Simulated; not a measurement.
# ZrRh, a composed functional: a self-consistent calculation at fixed positions

Program: an electronic-structure code (development build), plane waves with its own PAW datasets. The cell is a crystal's, with a point defect. It was generated, and needn't be a real material.

## Input

Lengths are in Å, energies in eV and positions fractional. Keys for the starting density, mixing and convergence are left out.

```yaml
crystal:
  lattice:
    - [3.365325, -0.003312, -0.044196]
    - [-0.003312, 3.183884, 0.011322]
    - [-0.044196, 0.011322, 3.332396]
  atoms:
    - { symbol: Zr, position: [0.047275, 0.029288, 0.936749] }
    - { symbol: Rh, position: [0.57477, 0.539134, 0.390149] }
kpoints:
  mp_grid: { grid: [5, 6, 5], shift: [0.0, 0.5, 0.5] }
magnetization:
  spin_polarized: false
scf:
  occupations: { method: fermi_dirac }
  lower_state_search: "off"
hamiltonian:
  pseudopotentials: { kind: paw }
  xc:
    exchange: { pbe: { weight: 1.0, kappa: 0.65, mu: 0.1474 } }
    correlation: pbe
basis:
  ecutwfc: 420
```

## Result

- Free energy: -10484.4669 eV per cell, -5242.2335 eV per atom (its zero depends on the PAW datasets)
- Energy extrapolated to zero smearing: -10484.4318 eV per cell
- Valence electrons: 29
- k-points at the start of the run: 75
- Spin: not polarised

Electrons near each atom are the smooth valence density's integral over a sphere (radii in Å: Zr 1.40, Rh 1.40). The spheres may overlap, only waves up to 11 Å⁻¹ are summed, and the values aren't ionic charges.

| Atom | Electrons |
|---|---|
| Zr 1 | 10.11 |
| Rh 2 | 16.34 |

Long-wave Fourier components of the smooth valence density, as its integral over the cell times exp(-iG·r), in electrons:

| h k l | d, Å | Re | Im |
|---|---|---|---|
| 1 0 0 | 3.364 | -4.05 | 3.37 |
| 0 0 1 | 3.332 | -2.85 | -4.87 |
| 0 1 0 | 3.184 | -4.73 | 1.60 |
| 1 0 -1 | 2.399 | 6.71 | -10.6 |
| 1 0 1 | 2.337 | 12.1 | 2.21 |
| 1 -1 0 | 2.315 | 12.0 | -2.27 |
| 1 1 0 | 2.310 | 9.73 | -7.22 |
| 0 1 1 | 2.310 | 11.3 | 4.35 |
| 0 1 -1 | 2.294 | 8.12 | -8.68 |
| 1 -1 -1 | 1.922 | -1.22 | 3.45 |
| 1 1 -1 | 1.910 | 0.83 | 3.80 |
| 1 1 1 | 1.887 | -3.18 | -0.08 |
| 1 -1 1 | 1.881 | -2.64 | -1.89 |
| 2 0 0 | 1.682 | 4.58 | -5.09 |

This state isn't known to be the ground state.
